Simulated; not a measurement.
# Te2Ni, a composed functional: a self-consistent calculation at fixed positions

Program: an electronic-structure code (development build), plane waves with its own PAW datasets. The cell matches entry 1539163 of the Crystallography Open Database, at 1.032 times its volume per atom.

## Input

Lengths are in Å, energies in eV and positions fractional. Keys for the starting density, mixing and convergence are left out.

```yaml
crystal:
  lattice:
    - [3.90969012, 0.0, 0.0]
    - [-1.95484506, 3.38588866, 0.0]
    - [0.0, 0.0, 5.36382403]
  atoms:
    - { symbol: Te, position: [0.3333, 0.6667, 0.25] }
    - { symbol: Te, position: [0.6667, 0.3333, 0.75] }
    - { symbol: Ni, position: [0.0, 0.0, 0.0] }
kpoints:
  mp_grid: { grid: [5, 5, 4], shift: [0.0, 0.0, 0.5] }
magnetization:
  spin_polarized: false
scf:
  occupations: { method: fermi_dirac }
  lower_state_search: "off"
hamiltonian:
  pseudopotentials: { kind: paw }
  xc: { exchange: { rpw86: 0.6, slater: 0.4 }, correlation: vwn5 }
basis:
  ecutwfc: 420
```

## Result

- Free energy: -19820.4761 eV per cell, -6606.8254 eV per atom (its zero depends on the PAW datasets)
- Energy extrapolated to zero smearing: -19820.4530 eV per cell
- Valence electrons: 50
- k-points at the start of the run: 30
- Spin: not polarised

Electrons near each atom are the smooth valence density's integral over a sphere (radii in Å: Te 1.40, Ni 1.38). The spheres may overlap, only waves up to 11 Å⁻¹ are summed, and the values aren't ionic charges.

| Atom | Electrons |
|---|---|
| Te 1 | 14.13 |
| Te 2 | 14.13 |
| Ni 3 | 17.74 |

Long-wave Fourier components of the smooth valence density, as its integral over the cell times exp(-iG·r), in electrons:

| h k l | d, Å | Re | Im |
|---|---|---|---|
| 0 0 1 | 5.364 | 16.3 | 0.00 |
| 1 -1 0 | 3.386 | 4.07 | 0.00 |
| 0 1 0 | 3.386 | 4.08 | 0.00 |
| 1 0 0 | 3.386 | 4.08 | 0.00 |
| 1 -1 1 | 2.863 | 28.9 | 0.00 |
| 1 -1 -1 | 2.863 | -2.27 | 0.00 |
| 0 1 1 | 2.863 | 28.9 | 0.00 |
| 0 1 -1 | 2.863 | -2.28 | 0.00 |
| 1 0 1 | 2.863 | -2.28 | 0.00 |
| 1 0 -1 | 2.863 | 28.9 | 0.00 |
| 0 0 2 | 2.682 | -4.05 | 0.00 |
| 1 -1 2 | 2.102 | 17.3 | 0.00 |
| 1 -1 -2 | 2.102 | 17.3 | 0.00 |
| 0 1 2 | 2.102 | 17.3 | 0.00 |

This state isn't known to be the ground state.
